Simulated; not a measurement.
# Ga4Sb4, PBE with spin-orbit coupling: a self-consistent calculation at fixed positions

Program: an electronic-structure code (development build), plane waves with its own PAW datasets. The cell is strained, with displaced atoms. It was generated, and needn't be a real material.

## Input

Lengths are in Å, energies in eV and positions fractional. Keys for the starting density, mixing and convergence are left out.

```yaml
crystal:
  lattice:
    - [-3.067504, 2.966428, 6.11627]
    - [3.227591, -3.234039, 6.330118]
    - [3.209039, 3.161725, -0.026881]
  atoms:
    - { symbol: Ga, position: [0.004728, 0.992239, 0.005671] }
    - { symbol: Ga, position: [0.998514, 0.501812, 0.489078] }
    - { symbol: Ga, position: [0.489583, 0.996958, 0.50997] }
    - { symbol: Ga, position: [0.499471, 0.498766, 0.997574] }
    - { symbol: Sb, position: [0.131467, 0.127682, 0.506458] }
    - { symbol: Sb, position: [0.125407, 0.626241, 0.002447] }
    - { symbol: Sb, position: [0.626931, 0.12705, 0.99716] }
    - { symbol: Sb, position: [0.61543, 0.639224, 0.49489] }
kpoints:
  mp_grid: { grid: [3, 3, 4], shift: [0.0, 0.5, 0.5] }
magnetization:
  noncollinear: true
  spin_orbit: true
scf:
  occupations: { method: fermi_dirac, width: 0.0716 }
hamiltonian:
  pseudopotentials: { kind: paw_fr }
  xc: pbe
basis:
  ecutwfc: 420
```

## Result

- Free energy: -41081.1370 eV per cell, -5135.1421 eV per atom (its zero depends on the PAW datasets)
- Energy extrapolated to zero smearing: -41081.1368 eV per cell
- Valence electrons: 112
- k-points at the start of the run: 18
- Spin: spinor wavefunctions, with every site's spin moment under 0.01 μB

Electrons near each atom are the smooth valence density's integral over a sphere (radii in Å: Ga 1.40, Sb 1.40). The spheres may overlap, only waves up to 11 Å⁻¹ are summed, and the values aren't ionic charges.

| Atom | Electrons |
|---|---|
| Ga 1 | 11.94 |
| Ga 2 | 11.93 |
| Ga 3 | 12.03 |
| Ga 4 | 11.95 |
| Sb 5 | 13.15 |
| Sb 6 | 13.17 |
| Sb 7 | 13.11 |
| Sb 8 | 13.15 |

Long-wave Fourier components of the smooth valence density, as its integral over the cell times exp(-iG·r), in electrons:

| h k l | d, Å | Re | Im |
|---|---|---|---|
| 0 1 0 | 7.369 | 0.67 | 1.46 |
| 1 0 0 | 7.038 | -0.84 | -1.92 |
| 1 1 0 | 6.217 | -0.62 | -0.58 |
| 0 0 1 | 4.504 | 0.05 | -0.16 |
| 1 -1 0 | 4.414 | -0.15 | -0.24 |
| 0 1 1 | 3.852 | 0.20 | 1.13 |
| 0 1 -1 | 3.834 | -1.47 | -2.00 |
| 1 0 -1 | 3.828 | 0.48 | 2.59 |
| 1 2 0 | 3.824 | 0.46 | -1.20 |
| 1 0 1 | 3.761 | 1.11 | -0.49 |
| 0 2 0 | 3.684 | 37.4 | -40.0 |
| 2 1 0 | 3.684 | -1.19 | 2.31 |
| 1 1 -1 | 3.670 | 41.0 | 42.4 |
| 1 1 1 | 3.626 | 41.1 | 41.8 |

This state isn't known to be the ground state.
